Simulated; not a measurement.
# Ca2Si4PdRh3, a composed functional: a self-consistent calculation at fixed positions

Program: an electronic-structure code (development build), plane waves with its own PAW datasets. The cell is a crystal's, with a point defect. It was generated, and needn't be a real material.

## Input

Lengths are in Å, energies in eV and positions fractional. Keys for the starting density, mixing and convergence are left out.

```yaml
crystal:
  lattice:
    - [0.199102, 5.05279, 3.381217]
    - [-0.023303, -4.979205, 3.264632]
    - [5.714983, 0.09085, -3.163071]
  atoms:
    - { symbol: Ca, position: [0.94359, 0.971932, 0.969536] }
    - { symbol: Ca, position: [0.781604, 0.257385, 0.519792] }
    - { symbol: Si, position: [0.342337, 0.659169, 0.011463] }
    - { symbol: Si, position: [0.622523, 0.314699, 0.011054] }
    - { symbol: Si, position: [0.440277, 0.590921, 0.491528] }
    - { symbol: Si, position: [0.033849, 0.873401, 0.461213] }
    - { symbol: Pd, position: [0.339455, 0.305837, 0.755244] }
    - { symbol: Rh, position: [0.586019, 0.590369, 0.229208] }
    - { symbol: Rh, position: [0.406378, 0.888192, 0.729026] }
    - { symbol: Rh, position: [0.162294, 0.613016, 0.265125] }
kpoints:
  mp_grid: { grid: [2, 2, 2], shift: [0, 0, 0] }
magnetization:
  spin_polarized: false
scf:
  occupations: { method: gaussian, width: 0.2977 }
hamiltonian:
  pseudopotentials: { kind: paw }
  xc: { exchange: pbe, correlation: pbe, exx: { coeff: 0.297 } }
basis:
  ecutwfc: 420
```

## Result

The hybrid ran on the mesh above. Its free energy and density were then corrected to a 4×4×3 mesh, by adding the change that a PBE run showed between the two meshes.

- Free energy: -32374.9620 eV per cell, -3237.4962 eV per atom (its zero depends on the PAW datasets)
- Valence electrons: 105
- k-points at the start of the run: 8
- Spin: not polarised

Electrons near each atom are the smooth valence density's integral over a sphere (radii in Å: Ca 1.40, Si 1.40, Pd 1.40, Rh 1.40). The spheres may overlap, only waves up to 11 Å⁻¹ are summed, and the values aren't ionic charges.

| Atom | Electrons |
|---|---|
| Ca 1 | 8.30 |
| Ca 2 | 8.29 |
| Si 3 | 4.26 |
| Si 4 | 4.72 |
| Si 5 | 4.73 |
| Si 6 | 3.75 |
| Pd 7 | 17.87 |
| Rh 8 | 17.35 |
| Rh 9 | 16.76 |
| Rh 10 | 16.93 |

Long-wave Fourier components of the smooth valence density, as its integral over the cell times exp(-iG·r), in electrons:

| h k l | d, Å | Re | Im |
|---|---|---|---|
| 0 0 1 | 5.793 | -0.93 | 2.35 |
| 1 0 0 | 5.175 | -19.5 | -17.6 |
| 1 -1 0 | 5.011 | 2.24 | 5.61 |
| 0 1 0 | 4.994 | -12.7 | 8.67 |
| 0 1 -1 | 4.916 | -19.5 | -25.5 |
| 1 0 -1 | 4.903 | -12.9 | 12.9 |
| 1 -1 1 | 3.874 | 19.4 | -0.03 |
| 1 -1 -1 | 3.711 | 9.43 | -0.91 |
| 1 1 -1 | 3.319 | -1.92 | 20.6 |
| 1 0 1 | 3.284 | 13.4 | -12.3 |
| 0 1 1 | 3.188 | 21.6 | 27.3 |
| 0 1 -2 | 3.127 | 16.3 | -12.9 |
| 1 0 -2 | 3.079 | 20.1 | 18.4 |
| 2 -1 0 | 2.959 | -5.67 | 8.22 |

This state isn't known to be the ground state.
